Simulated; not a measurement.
# Ga2Y6La2, PBE0: a self-consistent calculation at fixed positions

Program: an electronic-structure code (development build), plane waves with its own PAW datasets. The cell is a known structure type with other elements put in, at an estimated volume. It was generated, and needn't be a real material.

## Input

Lengths are in Å, energies in eV and positions fractional. Keys for the starting density, mixing and convergence are left out.

```yaml
crystal:
  lattice:
    - [3.438599, 1.98528, 5.555458]
    - [-3.438599, 1.98528, 5.555458]
    - [0.0, -3.970547, 5.555458]
  atoms:
    - { symbol: Ga, position: [0.0, 0.0, 0.0] }
    - { symbol: Ga, position: [0.5, 0.5, 0.5] }
    - { symbol: "Y", position: [0.8048, 0.6952, 0.25] }
    - { symbol: "Y", position: [0.25, 0.8048, 0.6952] }
    - { symbol: "Y", position: [0.6952, 0.25, 0.8048] }
    - { symbol: "Y", position: [0.1952, 0.3048, 0.75] }
    - { symbol: "Y", position: [0.75, 0.1952, 0.3048] }
    - { symbol: "Y", position: [0.3048, 0.75, 0.1952] }
    - { symbol: La, position: [0.25, 0.25, 0.25] }
    - { symbol: La, position: [0.75, 0.75, 0.75] }
kpoints:
  mp_grid: { grid: [2, 2, 2], shift: [0, 0, 0] }
magnetization:
  spin_polarized: false
scf:
  occupations: { method: fermi_dirac, width: 0.0103 }
hamiltonian:
  pseudopotentials: { kind: paw }
  xc: pbe0
basis:
  ecutwfc: 420
```

## Result

The hybrid ran on the mesh above. Its free energy and density were then corrected to a 3×3×3 mesh, by adding the change that a PBE run showed between the two meshes.

- Free energy: -43169.6506 eV per cell, -4316.9651 eV per atom (its zero depends on the PAW datasets)
- Valence electrons: 114
- k-points at the start of the run: 4
- Spin: not polarised

Electrons near each atom are the smooth valence density's integral over a sphere (radii in Å: Ga 1.40, Y 1.40, La 1.40). The spheres may overlap, only waves up to 11 Å⁻¹ are summed, and the values aren't ionic charges.

| Atom | Electrons |
|---|---|
| Ga 1 | 13.11 |
| Ga 2 | 13.11 |
| Y 3 | 9.24 |
| Y 4 | 9.24 |
| Y 5 | 9.24 |
| Y 6 | 9.24 |
| Y 7 | 9.24 |
| Y 8 | 9.24 |
| La 9 | 8.40 |
| La 10 | 8.40 |

Long-wave Fourier components of the smooth valence density, as its integral over the cell times exp(-iG·r), in electrons:

| h k l | d, Å | Re | Im |
|---|---|---|---|
| 0 1 1 | 4.846 | 22.2 | 0.00 |
| 1 0 1 | 4.846 | 22.2 | 0.00 |
| 1 1 0 | 4.846 | 22.2 | 0.00 |
| 1 -1 0 | 3.439 | 15.9 | 0.00 |
| 0 1 -1 | 3.439 | 15.9 | 0.00 |
| 1 0 -1 | 3.439 | 15.9 | 0.00 |
| 1 2 1 | 3.414 | 18.7 | 0.00 |
| 2 1 1 | 3.414 | 18.7 | 0.00 |
| 1 1 2 | 3.414 | 18.7 | 0.00 |
| 0 1 2 | 2.924 | 13.2 | 0.00 |
| 0 2 1 | 2.924 | -13.2 | 0.00 |
| 1 2 0 | 2.924 | 13.2 | 0.00 |
| 2 0 1 | 2.924 | 13.2 | 0.00 |
| 2 1 0 | 2.924 | -13.2 | 0.00 |

This state isn't known to be the ground state.
